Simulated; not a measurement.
# Cl8Rb2F2, a composed functional: a self-consistent calculation at fixed positions

Program: an electronic-structure code (development build), plane waves with its own PAW datasets. The cell is a known structure type with other elements put in, at an estimated volume. It was generated, and needn't be a real material.

## Input

Lengths are in Å, energies in eV and positions fractional. Keys for the starting density, mixing and convergence are left out.

```yaml
crystal:
  lattice:
    - [0.0, 5.879928, 0.0]
    - [1.340638, -2.939964, 6.086483]
    - [9.723501, 0.0, 0.0]
  atoms:
    - { symbol: Cl, position: [0.313, 0.0374, 0.1446] }
    - { symbol: Cl, position: [0.7756, 0.9626, 0.3554] }
    - { symbol: Cl, position: [0.687, 0.9626, 0.8554] }
    - { symbol: Cl, position: [0.2244, 0.0374, 0.6446] }
    - { symbol: Rb, position: [0.7263, 0.5, 0.75] }
    - { symbol: Rb, position: [0.2737, 0.5, 0.25] }
    - { symbol: Cl, position: [0.1645, 0.371, 0.9306] }
    - { symbol: Cl, position: [0.2935, 0.629, 0.5694] }
    - { symbol: Cl, position: [0.8355, 0.629, 0.0694] }
    - { symbol: Cl, position: [0.7065, 0.371, 0.4306] }
    - { symbol: F, position: [0.0, 0.0, 0.0] }
    - { symbol: F, position: [0.5, 0.0, 0.5] }
kpoints:
  mp_grid: { grid: [4, 3, 2], shift: [0.0, 0.5, 0.0] }
magnetization:
  spin_polarized: false
scf:
  occupations: { method: cold, width: 0.0128 }
  lower_state_search: "off"
hamiltonian:
  pseudopotentials: { kind: paw }
  xc:
    exchange: { pbe: { weight: 1.0, kappa: 1.004, mu: 0.1277 } }
    correlation: { pbe: { weight: 1.0, beta: 0.0707 } }
basis:
  ecutwfc: 420
```

## Result

- Free energy: -16493.4253 eV per cell, -1374.4521 eV per atom (its zero depends on the PAW datasets)
- Energy extrapolated to zero smearing: -16493.4253 eV per cell
- Valence electrons: 88
- k-points at the start of the run: 14
- Spin: not polarised

Electrons near each atom are the smooth valence density's integral over a sphere (radii in Å: Cl 1.28, Rb 1.40, F 0.96). The spheres may overlap, only waves up to 11 Å⁻¹ are summed, and the values aren't ionic charges.

| Atom | Electrons |
|---|---|
| Cl 1 | 5.92 |
| Cl 2 | 5.92 |
| Cl 3 | 5.92 |
| Cl 4 | 5.92 |
| Rb 5 | 7.45 |
| Rb 6 | 7.45 |
| Cl 7 | 5.96 |
| Cl 8 | 5.96 |
| Cl 9 | 5.96 |
| Cl 10 | 5.96 |
| F 11 | 6.41 |
| F 12 | 6.41 |

Long-wave Fourier components of the smooth valence density, as its integral over the cell times exp(-iG·r), in electrons:

| h k l | d, Å | Re | Im |
|---|---|---|---|
| 0 1 0 | 6.087 | 5.48 | 0.00 |
| 1 0 0 | 5.295 | -1.80 | 0.00 |
| 1 -1 0 | 5.295 | 1.80 | 0.00 |
| 1 0 1 | 4.820 | 12.6 | 0.00 |
| 1 -1 -1 | 4.820 | 12.6 | 0.00 |
| 0 0 2 | 4.748 | 8.35 | 0.00 |
| 1 0 -1 | 4.451 | 19.6 | 0.00 |
| 1 -1 1 | 4.451 | 19.6 | 0.00 |
| 0 1 2 | 4.208 | 16.8 | 0.00 |
| 1 0 2 | 3.712 | -13.6 | 0.00 |
| 1 -1 -2 | 3.712 | 13.6 | 0.00 |
| 0 1 -2 | 3.405 | 4.47 | 0.00 |
| 1 0 -2 | 3.381 | 18.4 | 0.00 |
| 1 -1 2 | 3.381 | -18.4 | 0.00 |

This state isn't known to be the ground state.
